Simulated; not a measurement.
# Se2Y2, PBE: a self-consistent calculation at fixed positions

Program: an electronic-structure code (development build), plane waves with its own PAW datasets. The cell is strained, with displaced atoms. It was generated, and needn't be a real material.

## Input

Lengths are in Å, energies in eV and positions fractional. Keys for the starting density, mixing and convergence are left out.

```yaml
crystal:
  lattice:
    - [-2.799208, 5.588657, 2.817793]
    - [2.819441, 0.008285, 2.821456]
    - [2.829375, 2.810237, -0.001649]
  atoms:
    - { symbol: Se, position: [0.041214, 0.961122, 0.981275] }
    - { symbol: Se, position: [0.474346, 0.509407, 0.035774] }
    - { symbol: "Y", position: [0.264039, 0.785739, 0.485724] }
    - { symbol: "Y", position: [0.783236, 0.38617, 0.470819] }
kpoints:
  mp_grid: { grid: [3, 5, 6], shift: [0.5, 0.5, 0.5] }
magnetization:
  spin_polarized: false
scf:
  occupations: { method: fermi_dirac }
  lower_state_search: "off"
hamiltonian:
  pseudopotentials: { kind: paw }
  xc: pbe
basis:
  ecutwfc: 420
```

## Result

- Free energy: -18640.5807 eV per cell, -4660.1452 eV per atom (its zero depends on the PAW datasets)
- Energy extrapolated to zero smearing: -18640.5435 eV per cell
- Valence electrons: 54
- k-points at the start of the run: 45
- Spin: not polarised

Electrons near each atom are the smooth valence density's integral over a sphere (radii in Å: Se 1.40, Y 1.40). The spheres may overlap, only waves up to 11 Å⁻¹ are summed, and the values aren't ionic charges.

| Atom | Electrons |
|---|---|
| Se 1 | 15.46 |
| Se 2 | 15.30 |
| Y 3 | 9.24 |
| Y 4 | 9.06 |

Long-wave Fourier components of the smooth valence density, as its integral over the cell times exp(-iG·r), in electrons:

| h k l | d, Å | Re | Im |
|---|---|---|---|
| 1 0 0 | 6.479 | 0.79 | -6.27 |
| 0 1 1 | 3.405 | 2.67 | 6.17 |
| 0 1 0 | 3.399 | -3.57 | 5.57 |
| 1 0 1 | 3.389 | -0.27 | -0.85 |
| 0 0 1 | 3.258 | 11.2 | -2.81 |
| 1 1 1 | 3.255 | 13.6 | 5.55 |
| 1 -1 0 | 3.243 | 10.9 | -7.36 |
| 2 0 0 | 3.240 | 9.97 | 1.33 |
| 1 1 0 | 2.821 | 27.9 | -4.85 |
| 1 -1 -1 | 2.819 | 27.2 | 0.84 |
| 2 0 1 | 2.800 | 29.5 | -4.59 |
| 1 0 -1 | 2.591 | -0.84 | -7.02 |
| 2 1 1 | 2.581 | -2.62 | 0.27 |
| 2 -1 0 | 2.571 | -0.34 | -10.0 |

This state isn't known to be the ground state.
